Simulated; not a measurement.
# F2La2S2Se2Pd2O6, a composed functional: a self-consistent calculation at fixed positions

Program: an electronic-structure code (development build), plane waves with its own PAW datasets. The cell is a stack of two films. It was generated, and needn't be a real material.

## Input

Lengths are in Å, energies in eV and positions fractional. Keys for the starting density, mixing and convergence are left out.

```yaml
crystal:
  lattice:
    - [3.939738, -0.01919, -0.012142]
    - [-0.032403, 6.592625, 0.037884]
    - [-0.031856, 0.058863, 10.266006]
  atoms:
    - { symbol: F, position: [0.367026, 0.233186, 0.319258] }
    - { symbol: F, position: [0.894593, 0.24486, 0.099687] }
    - { symbol: La, position: [0.441761, 0.454066, 0.110958] }
    - { symbol: La, position: [0.832565, 0.017175, 0.291515] }
    - { symbol: S, position: [0.404736, 0.904323, 0.081613] }
    - { symbol: S, position: [0.863011, 0.611398, 0.309861] }
    - { symbol: Se, position: [0.049244, 0.320949, 0.697482] }
    - { symbol: Se, position: [0.825351, 0.802171, 0.884528] }
    - { symbol: Pd, position: [0.520437, 0.092301, 0.550976], spin: 1.0 }
    - { symbol: Pd, position: [0.554165, 0.568398, 0.517973], spin: -1.0 }
    - { symbol: O, position: [0.759114, 0.111378, 0.690812] }
    - { symbol: O, position: [0.13204, 0.591584, 0.919349] }
    - { symbol: O, position: [0.102368, 0.048796, 0.919005] }
    - { symbol: O, position: [0.76001, 0.538523, 0.680293] }
    - { symbol: O, position: [0.209976, 0.326538, 0.567276] }
    - { symbol: O, position: [0.789164, 0.829977, 0.483235] }
kpoints:
  mp_grid: { grid: [5, 3, 2], shift: [0.0, 0.0, 0.5] }
magnetization:
  spin_polarized: true
scf:
  occupations: { method: fermi_dirac, width: 0.0411 }
hamiltonian:
  pseudopotentials: { kind: paw }
  xc: { exchange: rpbe, correlation: pbe }
basis:
  ecutwfc: 420
```

## Result

- Free energy: -44271.5826 eV per cell, -2766.9739 eV per atom (its zero depends on the PAW datasets)
- Energy extrapolated to zero smearing: -44271.5759 eV per cell
- Valence electrons: 152
- k-points at the start of the run: 15
- Spin: collinear
- Total spin moment of the cell: about 0.0 μB

Electrons near each atom are the smooth valence density's integral over a sphere (radii in Å: F 0.96, La 1.40, S 1.32, Se 1.40, Pd 1.40, O 0.95). The spheres may overlap, only waves up to 11 Å⁻¹ are summed, and the values aren't ionic charges. The spin moments are the program's own, from other spheres that don't overlap.

| Atom | Electrons | Spin moment, μB |
|---|---|---|
| F 1 | 6.72 | 0.00 |
| F 2 | 6.75 | 0.00 |
| La 3 | 8.18 | 0.00 |
| La 4 | 8.33 | 0.00 |
| S 5 | 5.26 | 0.07 |
| S 6 | 5.42 | 0.02 |
| Se 7 | 17.20 | 0.00 |
| Se 8 | 14.95 | -0.07 |
| Pd 9 | 17.98 | -0.02 |
| Pd 10 | 17.60 | -0.01 |
| O 11 | 5.86 | -0.01 |
| O 12 | 5.57 | -0.04 |
| O 13 | 5.42 | 0.19 |
| O 14 | 5.71 | -0.01 |
| O 15 | 6.15 | 0.00 |
| O 16 | 5.59 | 0.00 |

Long-wave Fourier components of the smooth valence density, as its integral over the cell times exp(-iG·r), in electrons:

| h k l | d, Å | Re | Im |
|---|---|---|---|
| 0 0 1 | 10.265 | -22.0 | 16.1 |
| 0 1 0 | 6.592 | -1.61 | -12.7 |
| 0 1 1 | 5.576 | 6.23 | 10.2 |
| 0 1 -1 | 5.518 | 3.66 | 18.1 |
| 0 0 2 | 5.133 | 16.8 | -14.4 |
| 0 1 2 | 4.072 | -30.2 | 26.2 |
| 0 1 -2 | 4.028 | 31.1 | 3.94 |
| 1 0 0 | 3.939 | -0.97 | 20.1 |
| 1 0 -1 | 3.686 | 31.5 | -21.6 |
| 1 0 1 | 3.671 | 21.8 | 6.48 |
| 0 0 3 | 3.422 | -5.24 | 20.4 |
| 1 -1 0 | 3.396 | 20.9 | 10.6 |
| 1 1 0 | 3.367 | -19.2 | 5.91 |
| 0 2 0 | 3.296 | 1.22 | -11.3 |

This state isn't known to be the ground state.
